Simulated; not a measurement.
# P2, PBEsol: a self-consistent calculation at fixed positions

Program: an electronic-structure code (development build), plane waves with its own PAW datasets. The cell is a known structure type with other elements put in, then strained and with its atoms displaced. It was generated, and needn't be a real material.

## Input

Lengths are in Å, energies in eV and positions fractional. Keys for the starting density, mixing and convergence are left out.

```yaml
crystal:
  lattice:
    - [-0.039186, 2.417704, 2.422478]
    - [2.388267, -0.019813, 2.403105]
    - [2.382113, 2.392177, -0.013659]
  atoms:
    - { symbol: P, position: [0.125974, 0.047884, 0.104533] }
    - { symbol: P, position: [0.849071, 0.850243, 0.991175] }
kpoints:
  mp_grid: { grid: [6, 6, 6], shift: [0.5, 0.5, 0.5] }
magnetization:
  spin_polarized: false
scf:
  occupations: { method: fermi_dirac }
  lower_state_search: "off"
hamiltonian:
  pseudopotentials: { kind: paw }
  xc: pbesol
basis:
  ecutwfc: 420
```

## Result

- Free energy: -1475.5687 eV per cell, -737.7844 eV per atom (its zero depends on the PAW datasets)
- Energy extrapolated to zero smearing: -1475.5546 eV per cell
- Valence electrons: 10
- k-points at the start of the run: 108
- Spin: not polarised

Electrons near each atom are the smooth valence density's integral over a sphere (radii in Å: P 1.39). The spheres may overlap, only waves up to 11 Å⁻¹ are summed, and the values aren't ionic charges.

| Atom | Electrons |
|---|---|
| P 1 | 5.83 |
| P 2 | 5.83 |

Long-wave Fourier components of the smooth valence density, as its integral over the cell times exp(-iG·r), in electrons:

| h k l | d, Å | Re | Im |
|---|---|---|---|
| 1 0 0 | 2.819 | 2.08 | 0.16 |
| 0 1 0 | 2.789 | 2.41 | 0.80 |
| 0 0 1 | 2.779 | 2.73 | -0.85 |
| 1 1 1 | 2.758 | -0.57 | -0.06 |
| 1 1 0 | 2.419 | 0.30 | 0.12 |
| 1 0 1 | 2.414 | 0.76 | -0.17 |
| 0 1 1 | 2.404 | 1.18 | 0.02 |
| 1 -1 0 | 1.720 | 0.03 | -0.01 |
| 1 0 -1 | 1.717 | 0.08 | 0.03 |
| 2 1 1 | 1.711 | 0.21 | 0.04 |
| 0 1 -1 | 1.707 | 0.08 | 0.06 |
| 1 2 1 | 1.694 | 0.17 | 0.08 |
| 1 1 2 | 1.688 | 0.14 | -0.03 |
| 2 1 0 | 1.467 | 0.35 | 0.18 |

This state isn't known to be the ground state.
